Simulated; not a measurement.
# Ni2Si2Y, r2SCAN +U with spin-orbit coupling: a self-consistent calculation at fixed positions

Program: an electronic-structure code (development build), plane waves with its own PAW datasets. The cell is a known structure type with other elements put in, at an estimated volume. It was generated, and needn't be a real material.

## Input

Lengths are in Å, energies in eV and positions fractional. Keys for the starting density, mixing and convergence are left out.

```yaml
crystal:
  lattice:
    - [0.0, 4.0108, 0.0]
    - [4.0108, 0.0, 0.0]
    - [2.0054, 2.0054, -4.875673]
  atoms:
    - { symbol: Ni, position: [0.75, 0.25, 0.5] }
    - { symbol: Ni, position: [0.25, 0.75, 0.5] }
    - { symbol: Si, position: [0.375, 0.375, 0.25] }
    - { symbol: Si, position: [0.625, 0.625, 0.75] }
    - { symbol: "Y", position: [0.0, 0.0, 0.0] }
kpoints:
  mp_grid: { grid: [5, 5, 4], shift: [0.0, 0.0, 0.0] }
magnetization:
  noncollinear: true
  spin_orbit: true
scf:
  occupations: { method: fermi_dirac }
hamiltonian:
  pseudopotentials: { kind: paw_fr }
  xc: r2scan
  hubbard:
    projectors: all-electron-ortho-atomic
    sites: [{ species: Ni, l: d, u_eff: 5.82 }]
basis:
  ecutwfc: 500
```

## Result

- Free energy: -16819.3127 eV per cell, -3363.8625 eV per atom (its zero depends on the PAW datasets)
- Energy extrapolated to zero smearing: -16819.2716 eV per cell
- Valence electrons: 55
- k-points at the start of the run: 33
- Spin: spinor wavefunctions, with every site's spin moment under 0.01 μB

Electrons near each atom are the smooth valence density's integral over a sphere (radii in Å: Ni 1.38, Si 1.40, Y 1.40). The spheres may overlap, only waves up to 11 Å⁻¹ are summed, and the values aren't ionic charges.

| Atom | Electrons |
|---|---|
| Ni 1 | 17.95 |
| Ni 2 | 17.95 |
| Si 3 | 3.59 |
| Si 4 | 3.59 |
| Y 5 | 8.80 |

Eigenvalues of the Hubbard occupation matrices (spin and orbital together):

- Ni 1 3d: 0.90 0.90 0.90 0.90 0.91 0.91 0.92 0.92 0.92 0.92
- Ni 2 3d: 0.90 0.90 0.90 0.90 0.91 0.91 0.92 0.92 0.92 0.92

Long-wave Fourier components of the smooth valence density, as its integral over the cell times exp(-iG·r), in electrons:

| h k l | d, Å | Re | Im |
|---|---|---|---|
| 0 0 1 | 4.876 | -24.4 | 0.00 |
| 0 1 0 | 3.709 | 3.98 | 0.00 |
| 0 1 1 | 3.709 | 3.98 | 0.00 |
| 1 0 0 | 3.709 | 3.98 | 0.00 |
| 1 0 1 | 3.709 | 3.98 | 0.00 |
| 1 1 1 | 2.836 | -20.1 | 0.00 |
| 1 -1 0 | 2.836 | -20.1 | 0.00 |
| 0 1 2 | 2.525 | 4.93 | 0.00 |
| 0 1 -1 | 2.525 | 4.93 | 0.00 |
| 1 0 2 | 2.525 | 4.93 | 0.00 |
| 1 0 -1 | 2.525 | 4.93 | 0.00 |
| 1 1 0 | 2.451 | 28.5 | 0.00 |
| 1 1 2 | 2.451 | 28.5 | 0.00 |
| 1 -1 1 | 2.451 | 28.5 | 0.00 |

A later search on this cell and these settings reached a lower state, so the state above isn't the ground state.
